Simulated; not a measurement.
# B6H4, a composed functional: a self-consistent calculation at fixed positions

Program: an electronic-structure code (development build), plane waves with its own PAW datasets. The cell is a known structure type with other elements put in, at an estimated volume. It was generated, and needn't be a real material.

## Input

Lengths are in Å, energies in eV and positions fractional. Keys for the starting density, mixing and convergence are left out.

```yaml
crystal:
  lattice:
    - [4.556095, 0.0, 0.0]
    - [0.0, 4.556095, 0.0]
    - [0.0, 0.0, 2.907374]
  atoms:
    - { symbol: B, position: [0.0, 0.0, 0.0] }
    - { symbol: B, position: [0.5, 0.5, 0.5] }
    - { symbol: B, position: [0.186, 0.391, 0.0] }
    - { symbol: B, position: [0.609, 0.186, 0.0] }
    - { symbol: B, position: [0.814, 0.609, 0.0] }
    - { symbol: B, position: [0.391, 0.814, 0.0] }
    - { symbol: H, position: [0.309, 0.125, 0.5] }
    - { symbol: H, position: [0.875, 0.309, 0.5] }
    - { symbol: H, position: [0.691, 0.875, 0.5] }
    - { symbol: H, position: [0.125, 0.691, 0.5] }
kpoints:
  mp_grid: { grid: [3, 3, 4], shift: [0, 0, 0] }
magnetization:
  spin_polarized: false
scf:
  occupations: { method: fermi_dirac }
hamiltonian:
  pseudopotentials: { kind: paw }
  xc: { exchange: pbe, correlation: pbe, exx: { coeff: 0.277 } }
basis:
  ecutwfc: 420
```

## Result

The hybrid ran on the mesh above. Its free energy and density were then corrected to a 4×4×6 mesh, by adding the change that a PBE run showed between the two meshes.

- Free energy: -984.3718 eV per cell, -98.4372 eV per atom (its zero depends on the PAW datasets)
- Valence electrons: 22
- k-points at the start of the run: 9
- Spin: not polarised

Electrons near each atom are the smooth valence density's integral over a sphere (radii in Å: B 1.15, H 0.66). The spheres may overlap, only waves up to 11 Å⁻¹ are summed, and the values aren't ionic charges.

| Atom | Electrons |
|---|---|
| B 1 | 2.70 |
| B 2 | 2.80 |
| B 3 | 2.74 |
| B 4 | 2.74 |
| B 5 | 2.74 |
| B 6 | 2.74 |
| H 7 | 0.49 |
| H 8 | 0.49 |
| H 9 | 0.49 |
| H 10 | 0.49 |

Long-wave Fourier components of the smooth valence density, as its integral over the cell times exp(-iG·r), in electrons:

| h k l | d, Å | Re | Im |
|---|---|---|---|
| 0 1 0 | 4.556 | -1.02 | 0.00 |
| 1 0 0 | 4.556 | -1.02 | 0.00 |
| 1 1 0 | 3.222 | 0.47 | 0.00 |
| 1 -1 0 | 3.222 | 0.47 | 0.00 |
| 0 0 1 | 2.907 | 2.85 | 0.00 |
| 0 1 1 | 2.451 | 0.77 | 0.00 |
| 0 1 -1 | 2.451 | 0.77 | 0.00 |
| 1 0 1 | 2.451 | 0.77 | 0.00 |
| 1 0 -1 | 2.451 | 0.77 | 0.00 |
| 0 2 0 | 2.278 | 0.13 | 0.00 |
| 2 0 0 | 2.278 | 0.13 | 0.00 |
| 1 1 1 | 2.158 | -0.34 | 0.00 |
| 1 1 -1 | 2.158 | -0.34 | 0.00 |
| 1 -1 1 | 2.158 | -0.34 | 0.00 |

This state isn't known to be the ground state.
